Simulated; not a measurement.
# SbBa2O6Tb, r2SCAN: a self-consistent calculation at fixed positions

Program: an electronic-structure code (development build), plane waves with its own PAW datasets. The cell is a known structure type with other elements put in, at an estimated volume. It was generated, and needn't be a real material.

## Input

Lengths are in Å, energies in eV and positions fractional. Keys for the starting density, mixing and convergence are left out.

```yaml
crystal:
  lattice:
    - [0.0, 4.31516998, 4.31516998]
    - [4.31516998, 0.0, 4.31516998]
    - [4.31516998, 4.31516998, 0.0]
  atoms:
    - { symbol: Sb, position: [0.0, 0.0, 0.0] }
    - { symbol: Ba, position: [0.25, 0.25, 0.25] }
    - { symbol: Ba, position: [0.75, 0.75, 0.75] }
    - { symbol: O, position: [0.765, 0.235, 0.235] }
    - { symbol: O, position: [0.235, 0.765, 0.235] }
    - { symbol: O, position: [0.235, 0.765, 0.765] }
    - { symbol: O, position: [0.765, 0.235, 0.765] }
    - { symbol: O, position: [0.235, 0.235, 0.765] }
    - { symbol: O, position: [0.765, 0.765, 0.235] }
    - { symbol: Tb, position: [0.5, 0.5, 0.5] }
kpoints:
  mp_grid: { grid: [4, 4, 4], shift: [0.0, 0.0, 0.0] }
magnetization:
  spin_polarized: true
scf:
  occupations: { method: gaussian, width: 0.1422 }
hamiltonian:
  pseudopotentials: { kind: paw }
  xc: r2scan
basis:
  ecutwfc: 500
```

## Result

- Free energy: -31809.9796 eV per cell, -3180.9980 eV per atom (its zero depends on the PAW datasets)
- Energy extrapolated to zero smearing: -31809.9796 eV per cell
- Valence electrons: 90
- k-points at the start of the run: 8
- Spin: collinear
- Total spin moment of the cell: about 6.0 μB

Electrons near each atom are the smooth valence density's integral over a sphere (radii in Å: Sb 1.40, Ba 1.40, O 0.95, Tb 1.40). The spheres may overlap, only waves up to 11 Å⁻¹ are summed, and the values aren't ionic charges. The spin moments are the program's own, from other spheres that don't overlap.

| Atom | Electrons | Spin moment, μB |
|---|---|---|
| Sb 1 | 13.65 | 0.00 |
| Ba 2 | 7.32 | 0.00 |
| Ba 3 | 7.32 | 0.00 |
| O 4 | 5.72 | 0.00 |
| O 5 | 5.72 | 0.00 |
| O 6 | 5.72 | 0.00 |
| O 7 | 5.72 | 0.00 |
| O 8 | 5.72 | 0.00 |
| O 9 | 5.72 | 0.00 |
| Tb 10 | 16.84 | 5.88 |

Long-wave Fourier components of the smooth valence density, as its integral over the cell times exp(-iG·r), in electrons:

| h k l | d, Å | Re | Im |
|---|---|---|---|
| 0 0 1 | 4.983 | -0.38 | 0.00 |
| 0 1 0 | 4.983 | -0.38 | 0.00 |
| 1 0 0 | 4.983 | -0.38 | 0.00 |
| 1 1 1 | 4.983 | -0.38 | 0.00 |
| 0 1 1 | 4.315 | 24.9 | 0.00 |
| 1 0 1 | 4.315 | 24.9 | 0.00 |
| 1 1 0 | 4.315 | 24.9 | 0.00 |
| 0 1 -1 | 3.051 | 18.5 | 0.00 |
| 1 0 -1 | 3.051 | 18.5 | 0.00 |
| 1 1 2 | 3.051 | 18.5 | 0.00 |
| 1 2 1 | 3.051 | 18.5 | 0.00 |
| 1 -1 0 | 3.051 | 18.5 | 0.00 |
| 2 1 1 | 3.051 | 18.5 | 0.00 |
| 0 1 2 | 2.602 | -3.26 | 0.00 |

This state isn't known to be the ground state. An open f shell has many self-consistent states, and a run often ends in a higher one.
